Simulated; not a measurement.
# AuCu3, LDA: a self-consistent calculation at fixed positions

Program: an electronic-structure code (development build), plane waves with its own PAW datasets. The cell is strained, with displaced atoms. It was generated, and needn't be a real material.

## Input

Lengths are in Å, energies in eV and positions fractional. Keys for the starting density, mixing and convergence are left out.

```yaml
crystal:
  lattice:
    - [3.851218, -0.039757, -0.028263]
    - [-0.039757, 3.78852, 0.055739]
    - [-0.028263, 0.055739, 3.637427]
  atoms:
    - { symbol: Au, position: [0.003857, 0.064795, 0.015068] }
    - { symbol: Cu, position: [0.921824, 0.619454, 0.464545], spin: 1, spin_axis: [0.1324, 0.38247, 0.91443] }
    - { symbol: Cu, position: [0.48481, 0.003259, 0.478452], spin: 1, spin_axis: [-0.27699, -0.16959, -0.94579] }
    - { symbol: Cu, position: [0.543885, 0.53562, 0.945658], spin: 1, spin_axis: [-0.21539, -0.9402, -0.26387] }
kpoints:
  mp_grid: { grid: [5, 5, 5], shift: [0.5, 0.5, 0.0] }
magnetization:
  noncollinear: true
  spin_orbit: false
scf:
  occupations: { method: methfessel_paxton, width: 0.0742 }
hamiltonian:
  pseudopotentials: { kind: paw }
  xc: lda
basis:
  ecutwfc: 420
```

## Result

- Free energy: -32531.3619 eV per cell, -8132.8405 eV per atom (its zero depends on the PAW datasets)
- Energy extrapolated to zero smearing: -32531.3617 eV per cell
- Valence electrons: 76
- k-points at the start of the run: 125
- Spin: spinor wavefunctions, with every site's spin moment under 0.01 μB

Electrons near each atom are the smooth valence density's integral over a sphere (radii in Å: Au 1.40, Cu 1.40). The spheres may overlap, only waves up to 11 Å⁻¹ are summed, and the values aren't ionic charges.

| Atom | Electrons |
|---|---|
| Au 1 | 18.09 |
| Cu 2 | 18.99 |
| Cu 3 | 18.83 |
| Cu 4 | 18.77 |

Long-wave Fourier components of the smooth valence density, as its integral over the cell times exp(-iG·r), in electrons:

| h k l | d, Å | Re | Im |
|---|---|---|---|
| 1 0 0 | 3.850 | -3.24 | 10.1 |
| 0 1 0 | 3.787 | 1.47 | 8.61 |
| 0 0 1 | 3.636 | -2.64 | -1.62 |
| 1 -1 0 | 2.728 | 5.50 | -11.5 |
| 1 1 0 | 2.673 | -5.47 | -8.48 |
| 1 0 -1 | 2.663 | -0.33 | 4.50 |
| 0 1 1 | 2.663 | -6.30 | -15.1 |
| 1 0 1 | 2.624 | -0.46 | -7.93 |
| 0 1 -1 | 2.584 | -7.58 | -4.92 |
| 1 -1 -1 | 2.216 | 37.2 | 9.26 |
| 1 1 1 | 2.165 | 42.6 | -3.81 |
| 1 -1 1 | 2.149 | 31.9 | 20.5 |
| 1 1 -1 | 2.142 | 37.9 | -17.8 |
| 2 0 0 | 1.925 | 32.8 | 5.15 |

This state isn't known to be the ground state.
